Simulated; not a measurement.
# Li4Cu2O4, r2SCAN +U: a self-consistent calculation at fixed positions

Program: an electronic-structure code (development build), plane waves with its own PAW datasets. The cell matches entry 1006073 of the Crystallography Open Database, at 0.989 times its volume per atom.

## Input

Lengths are in Å, energies in eV and positions fractional. Keys for the starting density, mixing and convergence are left out.

```yaml
crystal:
  lattice:
    - [0.0, 5.703762, 0.0]
    - [3.647605, 0.0, 0.0]
    - [1.823803, 1.42594, -4.678443]
  atoms:
    - { symbol: Li, position: [0.14345, 0.7869, 0.4262] }
    - { symbol: Li, position: [0.64345, 0.7869, 0.4262] }
    - { symbol: Li, position: [0.35655, 0.2131, 0.5738] }
    - { symbol: Li, position: [0.85655, 0.2131, 0.5738] }
    - { symbol: Cu, position: [0.0, 0.5, 0.0] }
    - { symbol: Cu, position: [0.5, 0.5, 0.0] }
    - { symbol: O, position: [0.1789, 0.3578, 0.2844] }
    - { symbol: O, position: [0.6789, 0.3578, 0.2844] }
    - { symbol: O, position: [0.3211, 0.6422, 0.7156] }
    - { symbol: O, position: [0.8211, 0.6422, 0.7156] }
kpoints:
  mp_grid: { grid: [4, 5, 4], shift: [0.0, 0.0, 0.0] }
magnetization:
  spin_polarized: true
scf:
  occupations: { method: fermi_dirac, width: 0.044 }
hamiltonian:
  pseudopotentials: { kind: paw }
  xc: r2scan
  hubbard:
    projectors: all-electron-ortho-atomic
    sites:
      - { species: Cu, l: d, u_eff: 1.2 }
      - { species: O, l: p, u_eff: 1.33 }
    double_counting: amf
basis:
  ecutwfc: 500
```

## Result

- Free energy: -16362.8318 eV per cell, -1636.2832 eV per atom (its zero depends on the PAW datasets)
- Energy extrapolated to zero smearing: -16362.8318 eV per cell
- Valence electrons: 74
- k-points at the start of the run: 42
- Spin: collinear
- Total spin moment of the cell: about 2.0 μB

Electrons near each atom are the smooth valence density's integral over a sphere (radii in Å: Li 1.40, Cu 1.40, O 0.95). The spheres may overlap, only waves up to 11 Å⁻¹ are summed, and the values aren't ionic charges. The spin moments are the program's own, from other spheres that don't overlap.

| Atom | Electrons | Spin moment, μB |
|---|---|---|
| Li 1 | 3.89 | 0.00 |
| Li 2 | 3.89 | 0.00 |
| Li 3 | 3.89 | 0.00 |
| Li 4 | 3.89 | 0.00 |
| Cu 5 | 19.05 | 0.68 |
| Cu 6 | 19.05 | 0.68 |
| O 7 | 5.75 | 0.16 |
| O 8 | 5.75 | 0.16 |
| O 9 | 5.75 | 0.16 |
| O 10 | 5.75 | 0.16 |

Long-wave Fourier components of the smooth valence density, as its integral over the cell times exp(-iG·r), in electrons:

| h k l | d, Å | Re | Im |
|---|---|---|---|
| 0 0 1 | 4.678 | 20.2 | 0.00 |
| 0 1 0 | 3.398 | -40.8 | 0.00 |
| 0 1 1 | 3.398 | -40.8 | 0.00 |
| 2 0 0 | 2.728 | 15.3 | 0.00 |
| 2 0 1 | 2.728 | 15.3 | 0.00 |
| 0 1 2 | 2.370 | -16.3 | 0.00 |
| 0 1 -1 | 2.370 | -16.3 | 0.00 |
| 0 0 2 | 2.339 | 16.0 | 0.00 |
| 2 1 1 | 2.247 | -17.1 | 0.00 |
| 2 -1 0 | 2.247 | -17.1 | 0.00 |
| 2 0 -1 | 2.105 | 39.5 | 0.00 |
| 2 0 2 | 2.105 | 39.5 | 0.00 |
| 2 1 0 | 2.025 | -20.3 | 0.00 |
| 2 -1 -1 | 2.025 | -20.3 | 0.00 |

This state isn't known to be the ground state.
